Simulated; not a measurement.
# F8Cs2As2, a composed functional: a self-consistent calculation at fixed positions

Program: an electronic-structure code (development build), plane waves with its own PAW datasets. The cell is disordered. It was generated, and needn't be a real material.

## Input

Lengths are in Å, energies in eV and positions fractional. Keys for the starting density, mixing and convergence are left out.

```yaml
crystal:
  lattice:
    - [5.245531, -0.392462, -0.088769]
    - [1.481797, 6.828814, 0.948828]
    - [0.793406, 1.32264, 7.803908]
  atoms:
    - { symbol: F, position: [0.217974, 0.032322, 0.185561] }
    - { symbol: F, position: [0.063545, 0.273389, 0.011957] }
    - { symbol: Cs, position: [0.88424, 0.214101, 0.52942] }
    - { symbol: Cs, position: [0.354006, 0.613841, 0.092891] }
    - { symbol: F, position: [0.420962, 0.140632, 0.318848] }
    - { symbol: F, position: [0.774727, 0.923285, 0.050434] }
    - { symbol: As, position: [0.668571, 0.734221, 0.525056] }
    - { symbol: As, position: [0.165416, 0.684803, 0.640657] }
    - { symbol: F, position: [0.513748, 0.153971, 0.019565] }
    - { symbol: F, position: [0.919851, 0.894022, 0.276096] }
    - { symbol: F, position: [0.341695, 0.342182, 0.708213] }
    - { symbol: F, position: [0.440359, 0.057417, 0.826308] }
kpoints:
  mp_grid: { grid: [4, 3, 3], shift: [0.0, 0.0, 0.0] }
magnetization:
  spin_polarized: false
scf:
  occupations: { method: tetrahedron }
  lower_state_search: "off"
hamiltonian:
  pseudopotentials: { kind: paw }
  xc: { exchange: { rpw86: 0.68, b88: 0.32 }, correlation: pbe }
total_charge: -1
basis:
  ecutwfc: 420
```

## Result

- Free energy: -27683.4520 eV per cell, -2306.9543 eV per atom (its zero depends on the PAW datasets)
- Valence electrons: 105
- k-points at the start of the run: 19
- Spin: not polarised

Electrons near each atom are the smooth valence density's integral over a sphere (radii in Å: F 0.96, Cs 1.40, As 1.40). The spheres may overlap, only waves up to 11 Å⁻¹ are summed, and the values aren't ionic charges.

| Atom | Electrons |
|---|---|
| F 1 | 6.44 |
| F 2 | 6.49 |
| Cs 3 | 6.69 |
| Cs 4 | 6.68 |
| F 5 | 6.55 |
| F 6 | 6.49 |
| As 7 | 13.59 |
| As 8 | 13.59 |
| F 9 | 6.41 |
| F 10 | 6.50 |
| F 11 | 6.53 |
| F 12 | 6.51 |

Long-wave Fourier components of the smooth valence density, as its integral over the cell times exp(-iG·r), in electrons:

| h k l | d, Å | Re | Im |
|---|---|---|---|
| 0 0 1 | 7.549 | -3.34 | 0.27 |
| 0 1 0 | 6.648 | 17.3 | 3.99 |
| 0 1 1 | 5.987 | 8.67 | -35.1 |
| 1 0 0 | 5.210 | -6.81 | -10.4 |
| 0 1 -1 | 4.366 | 13.9 | -2.58 |
| 1 1 0 | 4.361 | -14.2 | 14.5 |
| 1 0 1 | 4.349 | 3.49 | -11.5 |
| 1 0 -1 | 4.230 | -10.5 | -3.80 |
| 1 1 1 | 4.213 | -9.43 | 2.01 |
| 1 -1 0 | 3.882 | 6.66 | 1.30 |
| 0 1 2 | 3.827 | 9.83 | 13.6 |
| 0 0 2 | 3.775 | 8.67 | -21.9 |
| 1 -1 -1 | 3.698 | 1.06 | 13.9 |
| 0 2 1 | 3.460 | 21.5 | -7.95 |

This state isn't known to be the ground state.
